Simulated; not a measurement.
# YSe, PBE: a self-consistent calculation at fixed positions

Program: an electronic-structure code (development build), plane waves with its own PAW datasets. The cell is a known structure type with other elements put in, at an estimated volume. It was generated, and needn't be a real material.

## Input

Lengths are in Å, energies in eV and positions fractional. Keys for the starting density, mixing and convergence are left out.

```yaml
crystal:
  lattice:
    - [0.0, 2.918007, 2.918007]
    - [2.918007, 0.0, 2.918007]
    - [2.918007, 2.918007, 0.0]
  atoms:
    - { symbol: "Y", position: [0.0, 0.0, 0.0] }
    - { symbol: Se, position: [0.5, 0.5, 0.5] }
kpoints:
  mp_grid: { grid: [5, 5, 5], shift: [0.0, 0.0, 0.0] }
magnetization:
  spin_polarized: false
scf:
  occupations: { method: fermi_dirac, width: 0.045 }
  lower_state_search: "off"
hamiltonian:
  pseudopotentials: { kind: paw }
  xc: pbe
basis:
  ecutwfc: 420
```

## Result

- Free energy: -9321.3105 eV per cell, -4660.6552 eV per atom (its zero depends on the PAW datasets)
- Energy extrapolated to zero smearing: -9321.3035 eV per cell
- Valence electrons: 27
- k-points at the start of the run: 10
- Spin: not polarised

Electrons near each atom are the smooth valence density's integral over a sphere (radii in Å: Y 1.40, Se 1.40). The spheres may overlap, only waves up to 11 Å⁻¹ are summed, and the values aren't ionic charges.

| Atom | Electrons |
|---|---|
| Y 1 | 8.90 |
| Se 2 | 15.20 |

Long-wave Fourier components of the smooth valence density, as its integral over the cell times exp(-iG·r), in electrons:

| h k l | d, Å | Re | Im |
|---|---|---|---|
| 0 0 1 | 3.369 | -5.79 | 0.00 |
| 0 1 0 | 3.369 | -5.79 | 0.00 |
| 1 0 0 | 3.369 | -5.79 | 0.00 |
| 1 1 1 | 3.369 | -5.79 | 0.00 |
| 0 1 1 | 2.918 | 15.7 | 0.00 |
| 1 0 1 | 2.918 | 15.7 | 0.00 |
| 1 1 0 | 2.918 | 15.7 | 0.00 |
| 1 2 1 | 2.063 | 11.0 | 0.00 |
| 2 1 1 | 2.063 | 11.0 | 0.00 |
| 0 1 -1 | 2.063 | 11.0 | 0.00 |
| 1 0 -1 | 2.063 | 11.0 | 0.00 |
| 1 1 2 | 2.063 | 11.0 | 0.00 |
| 1 -1 0 | 2.063 | 11.0 | 0.00 |
| 0 1 2 | 1.760 | -4.62 | 0.00 |

This state isn't known to be the ground state.
